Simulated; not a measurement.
# Ti2Ge2Y2, r2SCAN: a self-consistent calculation at fixed positions

Program: an electronic-structure code (development build), plane waves with its own PAW datasets. The cell is a known structure type with other elements put in, then strained and with its atoms displaced. It was generated, and needn't be a real material.

## Input

Lengths are in Å, energies in eV and positions fractional. Keys for the starting density, mixing and convergence are left out.

```yaml
crystal:
  lattice:
    - [3.974828, -0.06044, -0.112259]
    - [-0.06044, 4.030026, -0.104629]
    - [-0.21403, -0.199483, 7.663593]
  atoms:
    - { symbol: Ti, position: [0.742663, 0.302337, 0.007663] }
    - { symbol: Ti, position: [0.196329, 0.71106, 0.992748] }
    - { symbol: Ge, position: [0.271543, 0.225907, 0.231457] }
    - { symbol: Ge, position: [0.711049, 0.759385, 0.776683] }
    - { symbol: "Y", position: [0.168919, 0.271495, 0.642588] }
    - { symbol: "Y", position: [0.768797, 0.697537, 0.341839] }
kpoints:
  mp_grid: { grid: [5, 5, 3], shift: [0.5, 0.5, 0.0] }
magnetization:
  spin_polarized: false
scf:
  occupations: { method: fermi_dirac }
  lower_state_search: "off"
hamiltonian:
  pseudopotentials: { kind: paw }
  xc: r2scan
basis:
  ecutwfc: 500
```

## Result

- Free energy: -21337.4791 eV per cell, -3556.2465 eV per atom (its zero depends on the PAW datasets)
- Energy extrapolated to zero smearing: -21337.3700 eV per cell
- Valence electrons: 74
- k-points at the start of the run: 38
- Spin: not polarised

Electrons near each atom are the smooth valence density's integral over a sphere (radii in Å: Ti 1.40, Ge 1.40, Y 1.40). The spheres may overlap, only waves up to 11 Å⁻¹ are summed, and the values aren't ionic charges.

| Atom | Electrons |
|---|---|
| Ti 1 | 11.08 |
| Ti 2 | 11.06 |
| Ge 3 | 13.28 |
| Ge 4 | 13.28 |
| Y 5 | 8.86 |
| Y 6 | 8.94 |

Long-wave Fourier components of the smooth valence density, as its integral over the cell times exp(-iG·r), in electrons:

| h k l | d, Å | Re | Im |
|---|---|---|---|
| 0 0 1 | 7.646 | 14.5 | -0.68 |
| 0 1 0 | 4.024 | -5.96 | 0.04 |
| 1 0 0 | 3.969 | 2.46 | 1.10 |
| 0 0 2 | 3.823 | -8.25 | 0.64 |
| 0 1 -1 | 3.642 | 9.11 | 1.29 |
| 1 0 -1 | 3.608 | 9.96 | 0.17 |
| 0 1 1 | 3.486 | -14.6 | 1.47 |
| 1 0 1 | 3.443 | -10.8 | 1.76 |
| 1 -1 0 | 2.873 | 13.1 | -2.26 |
| 0 1 -2 | 2.849 | 10.3 | 0.45 |
| 1 0 -2 | 2.836 | 16.9 | 1.78 |
| 1 1 0 | 2.781 | -15.4 | -2.75 |
| 0 1 2 | 2.701 | -19.4 | -1.26 |
| 1 -1 -1 | 2.692 | -5.70 | -2.83 |

This state isn't known to be the ground state.
